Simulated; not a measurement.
# La2Cu2B2, HSE06: a self-consistent calculation at fixed positions

Program: an electronic-structure code (development build), plane waves with its own PAW datasets. The cell is a known structure type with other elements put in, at an estimated volume. It was generated, and needn't be a real material.

## Input

Lengths are in Å, energies in eV and positions fractional. Keys for the starting density, mixing and convergence are left out.

```yaml
crystal:
  lattice:
    - [4.093719, 0.0, 0.0]
    - [-2.04686, 3.545266, 0.0]
    - [0.0, 0.0, 7.826538]
  atoms:
    - { symbol: La, position: [0.0, 0.0, 0.0] }
    - { symbol: La, position: [0.0, 0.0, 0.5] }
    - { symbol: Cu, position: [0.3333, 0.6667, 0.25] }
    - { symbol: Cu, position: [0.6666, 0.3333, 0.75] }
    - { symbol: B, position: [0.3333, 0.6667, 0.75] }
    - { symbol: B, position: [0.6666, 0.3333, 0.25] }
kpoints:
  mp_grid: { grid: [3, 3, 1], shift: [0, 0, 0] }
magnetization:
  spin_polarized: false
scf:
  occupations: { method: fermi_dirac }
hamiltonian:
  pseudopotentials: { kind: paw }
  xc: hse06
basis:
  ecutwfc: 420
```

## Result

The hybrid ran on the mesh above. Its free energy and density were then corrected to a 5×5×3 mesh, by adding the change that a PBE run showed between the two meshes.

- Free energy: -26068.9653 eV per cell, -4344.8276 eV per atom (its zero depends on the PAW datasets)
- Valence electrons: 66
- k-points at the start of the run: 4
- Spin: not polarised

Electrons near each atom are the smooth valence density's integral over a sphere (radii in Å: La 1.40, Cu 1.40, B 1.15). The spheres may overlap, only waves up to 11 Å⁻¹ are summed, and the values aren't ionic charges.

| Atom | Electrons |
|---|---|
| La 1 | 8.15 |
| La 2 | 8.15 |
| Cu 3 | 18.60 |
| Cu 4 | 18.60 |
| B 5 | 2.47 |
| B 6 | 2.47 |

Long-wave Fourier components of the smooth valence density, as its integral over the cell times exp(-iG·r), in electrons:

| h k l | d, Å | Re | Im |
|---|---|---|---|
| 0 0 2 | 3.913 | -24.6 | 0.00 |
| 0 1 0 | 3.545 | -7.17 | 0.00 |
| 1 -1 0 | 3.545 | -7.17 | -0.01 |
| 1 0 0 | 3.545 | -7.17 | -0.01 |
| 0 1 1 | 3.229 | 23.4 | 0.00 |
| 0 1 -1 | 3.229 | -23.4 | 0.00 |
| 1 0 1 | 3.229 | -23.4 | -0.01 |
| 1 0 -1 | 3.229 | 23.4 | 0.01 |
| 1 -1 1 | 3.229 | 23.4 | 0.01 |
| 1 -1 -1 | 3.229 | -23.4 | -0.01 |
| 0 1 2 | 2.627 | 20.8 | 0.00 |
| 0 1 -2 | 2.627 | 20.8 | 0.00 |
| 1 0 2 | 2.627 | 20.8 | 0.00 |
| 1 0 -2 | 2.627 | 20.8 | 0.00 |

This state isn't known to be the ground state.
